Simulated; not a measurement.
# Sn2S2Ti3, LDA +U: a self-consistent calculation at fixed positions

Program: an electronic-structure code (development build), plane waves with its own PAW datasets. The cell is a known structure type with other elements put in, at an estimated volume. It was generated, and needn't be a real material.

## Input

Lengths are in Å, energies in eV and positions fractional. Keys for the starting density, mixing and convergence are left out.

```yaml
crystal:
  lattice:
    - [5.49523479, 0.0, 0.0]
    - [2.69094665, 4.79128687, 0.0]
    - [2.69094665, 1.57497812, 4.52502646]
  atoms:
    - { symbol: Sn, position: [0.5, 0.5, 0.5] }
    - { symbol: S, position: [0.215, 0.215, 0.215] }
    - { symbol: S, position: [0.785, 0.785, 0.785] }
    - { symbol: Sn, position: [0.0, 0.0, 0.0] }
    - { symbol: Ti, position: [0.0, 0.5, 0.5], spin: 1, spin_axis: [-0.74307, 0.63753, 0.20347] }
    - { symbol: Ti, position: [0.5, 0.0, 0.5], spin: 1, spin_axis: [-0.07191, 0.99167, -0.1069] }
    - { symbol: Ti, position: [0.5, 0.5, 0.0], spin: 1, spin_axis: [-0.68152, -0.2049, 0.70253] }
kpoints:
  mp_grid: { grid: [4, 4, 4], shift: [0.5, 0.5, 0.5] }
magnetization:
  noncollinear: true
  spin_orbit: false
scf:
  occupations: { method: fermi_dirac }
hamiltonian:
  pseudopotentials: { kind: paw }
  xc: lda
  hubbard:
    projectors: all-electron-ortho-atomic
    sites: [{ species: Ti, l: d, u_eff: 1.13 }]
basis:
  ecutwfc: 420
```

## Result

- Free energy: -20850.4246 eV per cell, -2978.6321 eV per atom (its zero depends on the PAW datasets)
- Energy extrapolated to zero smearing: -20850.3554 eV per cell
- Valence electrons: 76
- k-points at the start of the run: 32
- Spin: spinor wavefunctions, with every site's spin moment under 0.01 μB

Electrons near each atom are the smooth valence density's integral over a sphere (radii in Å: Sn 1.40, S 1.32, Ti 1.40). The spheres may overlap, only waves up to 11 Å⁻¹ are summed, and the values aren't ionic charges.

| Atom | Electrons |
|---|---|
| Sn 1 | 12.54 |
| S 2 | 5.65 |
| S 3 | 5.65 |
| Sn 4 | 12.52 |
| Ti 5 | 11.51 |
| Ti 6 | 11.51 |
| Ti 7 | 11.51 |

Eigenvalues of the Hubbard occupation matrices (spin and orbital together):

- Ti 5 3d: 0.18 0.18 0.28 0.28 0.32 0.32 0.39 0.39 0.40 0.40
- Ti 6 3d: 0.18 0.18 0.28 0.28 0.32 0.32 0.39 0.39 0.40 0.40
- Ti 7 3d: 0.18 0.18 0.28 0.28 0.32 0.32 0.39 0.39 0.40 0.40

Long-wave Fourier components of the smooth valence density, as its integral over the cell times exp(-iG·r), in electrons:

| h k l | d, Å | Re | Im |
|---|---|---|---|
| 0 1 0 | 4.525 | -7.64 | 0.00 |
| 0 0 1 | 4.525 | -7.64 | 0.00 |
| 1 0 0 | 4.525 | -7.64 | 0.00 |
| 1 1 1 | 4.464 | 23.1 | 0.00 |
| 1 1 0 | 3.905 | 4.34 | 0.00 |
| 1 0 1 | 3.905 | 4.34 | 0.00 |
| 0 1 1 | 3.905 | 4.34 | 0.00 |
| 0 1 -1 | 2.776 | 13.0 | 0.00 |
| 1 -1 0 | 2.776 | 13.0 | 0.00 |
| 1 0 -1 | 2.776 | 13.0 | 0.00 |
| 1 2 1 | 2.747 | 11.1 | 0.00 |
| 1 1 2 | 2.747 | 11.1 | 0.00 |
| 2 1 1 | 2.747 | 11.1 | 0.00 |
| 1 -1 1 | 2.366 | 18.1 | 0.00 |

This state isn't known to be the ground state.
